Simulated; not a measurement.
# Gd6Ni4, a composed functional: a self-consistent calculation at fixed positions

Program: an electronic-structure code (development build), plane waves with its own PAW datasets. The cell is disordered. It was generated, and needn't be a real material.

## Input

Lengths are in Å, energies in eV and positions fractional. Keys for the starting density, mixing and convergence are left out.

```yaml
crystal:
  lattice:
    - [6.366918, 0.933813, 0.638972]
    - [0.647442, 5.882323, -0.652783]
    - [0.619959, -1.826414, 7.473873]
  atoms:
    - { symbol: Gd, position: [0.731732, 0.457277, 0.563572] }
    - { symbol: Gd, position: [0.103561, 0.91284, 0.201961] }
    - { symbol: Gd, position: [0.492651, 0.993714, 0.923922] }
    - { symbol: Gd, position: [0.841282, 0.532465, 0.984181] }
    - { symbol: Gd, position: [0.616459, 0.926784, 0.422892] }
    - { symbol: Gd, position: [0.297524, 0.454112, 0.343488] }
    - { symbol: Ni, position: [0.856626, 0.061726, 0.708102] }
    - { symbol: Ni, position: [0.168805, 0.789275, 0.764671] }
    - { symbol: Ni, position: [0.355638, 0.392175, 0.791038] }
    - { symbol: Ni, position: [0.157293, 0.183121, 0.57114] }
kpoints:
  mp_grid: { grid: [3, 4, 3], shift: [0.0, 0.5, 0.0] }
magnetization:
  spin_polarized: false
scf:
  occupations: { method: fermi_dirac }
  lower_state_search: "off"
hamiltonian:
  pseudopotentials: { kind: paw }
  xc: { exchange: rpbe, correlation: none }
basis:
  ecutwfc: 420
```

## Result

- Free energy: -78652.7084 eV per cell, -7865.2708 eV per atom (its zero depends on the PAW datasets)
- Energy extrapolated to zero smearing: -78651.8506 eV per cell
- Valence electrons: 180
- k-points at the start of the run: 18
- Spin: not polarised

Electrons near each atom are the smooth valence density's integral over a sphere (radii in Å: Gd 1.40, Ni 1.38). The spheres may overlap, only waves up to 11 Å⁻¹ are summed, and the values aren't ionic charges.

| Atom | Electrons |
|---|---|
| Gd 1 | 15.91 |
| Gd 2 | 15.88 |
| Gd 3 | 15.89 |
| Gd 4 | 15.85 |
| Gd 5 | 15.93 |
| Gd 6 | 15.84 |
| Ni 7 | 17.50 |
| Ni 8 | 17.33 |
| Ni 9 | 17.40 |
| Ni 10 | 17.53 |

Long-wave Fourier components of the smooth valence density, as its integral over the cell times exp(-iG·r), in electrons:

| h k l | d, Å | Re | Im |
|---|---|---|---|
| 0 0 1 | 7.071 | -16.8 | 36.5 |
| 1 0 0 | 6.096 | 4.93 | -14.9 |
| 0 1 -1 | 5.354 | -15.6 | 17.3 |
| 0 1 0 | 5.349 | 10.9 | -5.91 |
| 1 0 1 | 5.286 | -2.58 | 1.85 |
| 1 1 0 | 4.816 | 2.52 | 6.67 |
| 1 1 -1 | 4.296 | -1.98 | -8.26 |
| 1 0 -1 | 4.151 | -0.45 | -3.70 |
| 1 -1 1 | 3.796 | -23.0 | -26.8 |
| 1 1 1 | 3.725 | -8.04 | 16.7 |
| 0 1 -2 | 3.656 | -0.05 | -1.78 |
| 0 1 1 | 3.651 | 10.4 | 20.4 |
| 0 0 2 | 3.535 | -11.5 | 8.74 |
| 1 -1 0 | 3.522 | 10.5 | -3.32 |

This state isn't known to be the ground state.
